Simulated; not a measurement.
# Sn4Zn4La2, a composed functional: a self-consistent calculation at fixed positions

Program: an electronic-structure code (development build), plane waves with its own PAW datasets. The cell is a known structure type with other elements put in, then strained and with its atoms displaced. It was generated, and needn't be a real material.

## Input

Lengths are in Å, energies in eV and positions fractional. Keys for the starting density, mixing and convergence are left out.

```yaml
crystal:
  lattice:
    - [4.540958, -0.006048, 0.008187]
    - [-0.006048, 4.53788, -0.01127]
    - [0.019274, -0.02653, 10.726507]
  atoms:
    - { symbol: Sn, position: [0.998802, 0.525814, 0.869505] }
    - { symbol: Sn, position: [0.48259, 0.997831, 0.126006] }
    - { symbol: Zn, position: [0.039635, 0.488667, 0.634789] }
    - { symbol: Zn, position: [0.479142, 0.982661, 0.37227] }
    - { symbol: La, position: [0.953176, 0.493732, 0.236053] }
    - { symbol: La, position: [0.482775, 0.010879, 0.754052] }
    - { symbol: Sn, position: [0.012003, 0.978549, 0.49106] }
    - { symbol: Sn, position: [0.464625, 0.498146, 0.505486] }
    - { symbol: Zn, position: [0.047924, 0.010221, 0.997532] }
    - { symbol: Zn, position: [0.484925, 0.461257, 0.001984] }
kpoints:
  mp_grid: { grid: [4, 4, 2], shift: [0.5, 0.0, 0.0] }
magnetization:
  spin_polarized: false
scf:
  occupations: { method: fermi_dirac, width: 0.0195 }
  lower_state_search: "off"
hamiltonian:
  pseudopotentials: { kind: paw }
  xc: { exchange: pbe, correlation: none }
basis:
  ecutwfc: 420
```

## Result

- Free energy: -49250.7793 eV per cell, -4925.0779 eV per atom (its zero depends on the PAW datasets)
- Energy extrapolated to zero smearing: -49250.7747 eV per cell
- Valence electrons: 126
- k-points at the start of the run: 16
- Spin: not polarised

Electrons near each atom are the smooth valence density's integral over a sphere (radii in Å: Sn 1.40, Zn 1.40, La 1.40). The spheres may overlap, only waves up to 11 Å⁻¹ are summed, and the values aren't ionic charges.

| Atom | Electrons |
|---|---|
| Sn 1 | 12.53 |
| Sn 2 | 12.56 |
| Zn 3 | 11.58 |
| Zn 4 | 11.54 |
| La 5 | 8.19 |
| La 6 | 8.21 |
| Sn 7 | 12.47 |
| Sn 8 | 12.51 |
| Zn 9 | 11.49 |
| Zn 10 | 11.45 |

Long-wave Fourier components of the smooth valence density, as its integral over the cell times exp(-iG·r), in electrons:

| h k l | d, Å | Re | Im |
|---|---|---|---|
| 0 0 1 | 10.726 | 0.45 | 0.39 |
| 0 0 2 | 5.363 | 26.2 | -0.35 |
| 1 0 0 | 4.541 | -0.61 | -10.8 |
| 0 1 0 | 4.538 | 0.28 | -0.23 |
| 1 0 1 | 4.187 | 2.65 | 17.4 |
| 0 1 -1 | 4.187 | -0.44 | 14.2 |
| 1 0 -1 | 4.176 | -2.55 | -15.2 |
| 0 1 1 | 4.172 | 0.41 | -20.8 |
| 0 0 3 | 3.575 | -1.50 | -2.25 |
| 0 1 -2 | 3.473 | 4.58 | -4.25 |
| 1 0 2 | 3.472 | -3.06 | -5.18 |
| 1 0 -2 | 3.459 | 0.56 | -8.40 |
| 0 1 2 | 3.456 | -1.81 | 1.90 |
| 1 -1 0 | 3.214 | -8.60 | -5.02 |

This state isn't known to be the ground state.
